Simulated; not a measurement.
# Cu2O3Cs2, r2SCAN with spin-orbit coupling: a self-consistent calculation at fixed positions

Program: an electronic-structure code (development build), plane waves with its own PAW datasets. The cell is a crystal's, with a point defect. It was generated, and needn't be a real material.

## Input

Lengths are in Å, energies in eV and positions fractional. Keys for the starting density, mixing and convergence are left out.

```yaml
crystal:
  lattice:
    - [5.332381, 3.4e-05, 4.6e-05]
    - [2.666151, -6.226228, 8.4e-05]
    - [-4.8e-05, 5.4e-05, -5.54686]
  atoms:
    - { symbol: Cu, position: [0.043825, 0.991812, 0.77776] }
    - { symbol: Cu, position: [0.993428, 0.989891, 0.240449] }
    - { symbol: O, position: [0.112844, 0.804391, 0.005532] }
    - { symbol: O, position: [0.89765, 0.20073, 0.502531] }
    - { symbol: O, position: [0.882626, 0.233653, 0.951379] }
    - { symbol: Cs, position: [0.260094, 0.418576, 0.755341] }
    - { symbol: Cs, position: [0.740117, 0.645941, 0.229379] }
kpoints:
  mp_grid: { grid: [4, 3, 3], shift: [0.0, 0.0, 0.0] }
magnetization:
  noncollinear: true
  spin_orbit: true
scf:
  occupations: { method: cold, width: 0.1266 }
hamiltonian:
  pseudopotentials: { kind: paw_fr }
  xc: r2scan
basis:
  ecutwfc: 500
```

## Result

- Free energy: -26308.2934 eV per cell, -3758.3276 eV per atom (its zero depends on the PAW datasets)
- Energy extrapolated to zero smearing: -26308.2934 eV per cell
- Valence electrons: 74
- k-points at the start of the run: 19
- Spin: spinor wavefunctions, with every site's spin moment under 0.01 μB

Electrons near each atom are the smooth valence density's integral over a sphere (radii in Å: Cu 1.40, O 0.95, Cs 1.40). The spheres may overlap, only waves up to 11 Å⁻¹ are summed, and the values aren't ionic charges.

| Atom | Electrons |
|---|---|
| Cu 1 | 19.48 |
| Cu 2 | 19.07 |
| O 3 | 5.79 |
| O 4 | 5.51 |
| O 5 | 5.55 |
| Cs 6 | 6.69 |
| Cs 7 | 6.70 |

Long-wave Fourier components of the smooth valence density, as its integral over the cell times exp(-iG·r), in electrons:

| h k l | d, Å | Re | Im |
|---|---|---|---|
| 0 1 0 | 6.226 | 29.5 | -1.85 |
| 0 0 1 | 5.547 | 10.4 | 1.37 |
| 1 0 0 | 4.902 | 45.2 | -0.46 |
| 1 1 0 | 4.902 | 40.0 | -4.71 |
| 0 1 -1 | 4.142 | -4.49 | 7.22 |
| 0 1 1 | 4.142 | 12.2 | 4.19 |
| 1 1 -1 | 3.673 | 7.33 | -0.29 |
| 1 0 -1 | 3.673 | -5.20 | -3.59 |
| 1 0 1 | 3.673 | 18.8 | -3.20 |
| 1 1 1 | 3.673 | 6.56 | 3.30 |
| 1 -1 0 | 3.276 | 27.8 | -0.39 |
| 1 2 0 | 3.275 | 30.7 | -6.33 |
| 0 2 0 | 3.113 | 18.0 | 2.46 |
| 1 2 -1 | 2.820 | -5.32 | 6.01 |

A later search on this cell and these settings reached a state 6.5 meV per atom lower, so the state above isn't the ground state.
